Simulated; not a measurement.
# LuFe2O4, PBE +U: a self-consistent calculation at fixed positions

Program: an electronic-structure code (development build), plane waves with its own PAW datasets. The cell is strained, with displaced atoms. It was generated, and needn't be a real material.

## Input

Lengths are in Å, energies in eV and positions fractional. Keys for the starting density, mixing and convergence are left out.

```yaml
crystal:
  lattice:
    - [3.441376, 0.066842, 0.03519]
    - [-1.662801, 3.054361, 0.00335]
    - [0.047596, -1.999284, 8.663905]
  atoms:
    - { symbol: Lu, position: [0.032771, 0.007702, 0.993138], spin: 0.0 }
    - { symbol: Fe, position: [0.267454, 0.425303, 0.643311], spin: 4.0 }
    - { symbol: Fe, position: [0.845802, 0.56157, 0.340444], spin: -4.0 }
    - { symbol: O, position: [0.098713, 0.247536, 0.389426], spin: 0.0 }
    - { symbol: O, position: [0.854583, 0.761352, 0.643346], spin: 0.0 }
    - { symbol: O, position: [0.28255, 0.571211, 0.868298], spin: 0.0 }
    - { symbol: O, position: [0.722637, 0.416548, 0.118234], spin: 0.0 }
kpoints:
  mp_grid: { grid: [6, 6, 2], shift: [0.0, 0.5, 0.0] }
magnetization:
  spin_polarized: true
scf:
  occupations: { method: fermi_dirac }
hamiltonian:
  pseudopotentials: { kind: paw }
  xc: pbe
  hubbard:
    projectors: all-electron-ortho-atomic
    sites: [{ species: Fe, l: d, u_eff: 3.19 }]
basis:
  ecutwfc: 420
```

## Result

- Free energy: -25963.5867 eV per cell, -3709.0838 eV per atom (its zero depends on the PAW datasets)
- Energy extrapolated to zero smearing: -25963.5505 eV per cell
- Valence electrons: 81
- k-points at the start of the run: 36
- Spin: collinear
- Total spin moment of the cell: about 0.5 μB

Electrons near each atom are the smooth valence density's integral over a sphere (radii in Å: Lu 1.40, Fe 1.40, O 0.95). The spheres may overlap, only waves up to 11 Å⁻¹ are summed, and the values aren't ionic charges. The spin moments are the program's own, from other spheres that don't overlap.

| Atom | Electrons | Spin moment, μB |
|---|---|---|
| Lu 1 | 22.98 | 0.00 |
| Fe 2 | 15.67 | 3.57 |
| Fe 3 | 15.76 | -3.22 |
| O 4 | 5.71 | -0.11 |
| O 5 | 5.69 | 0.28 |
| O 6 | 5.74 | 0.10 |
| O 7 | 5.73 | -0.06 |

Long-wave Fourier components of the smooth valence density, as its integral over the cell times exp(-iG·r), in electrons:

| h k l | d, Å | Re | Im |
|---|---|---|---|
| 0 0 1 | 8.676 | 6.12 | 1.28 |
| 0 0 2 | 4.338 | 11.5 | 1.04 |
| 0 1 -1 | 3.060 | 25.2 | -1.27 |
| 1 0 0 | 3.042 | 27.0 | -4.36 |
| 0 1 0 | 3.011 | -11.0 | -1.96 |
| 1 0 -1 | 2.957 | -10.0 | 4.37 |
| 1 -1 0 | 2.934 | 24.2 | -3.02 |
| 0 0 3 | 2.892 | 37.5 | 2.58 |
| 1 -1 1 | 2.890 | -10.0 | 4.98 |
| 1 0 1 | 2.790 | 25.8 | -7.16 |
| 0 1 -2 | 2.774 | 26.7 | -4.69 |
| 1 -1 -1 | 2.681 | 24.8 | -12.2 |
| 0 1 1 | 2.670 | 19.9 | 1.77 |
| 1 0 -2 | 2.607 | 17.1 | -13.4 |

This state isn't known to be the ground state.
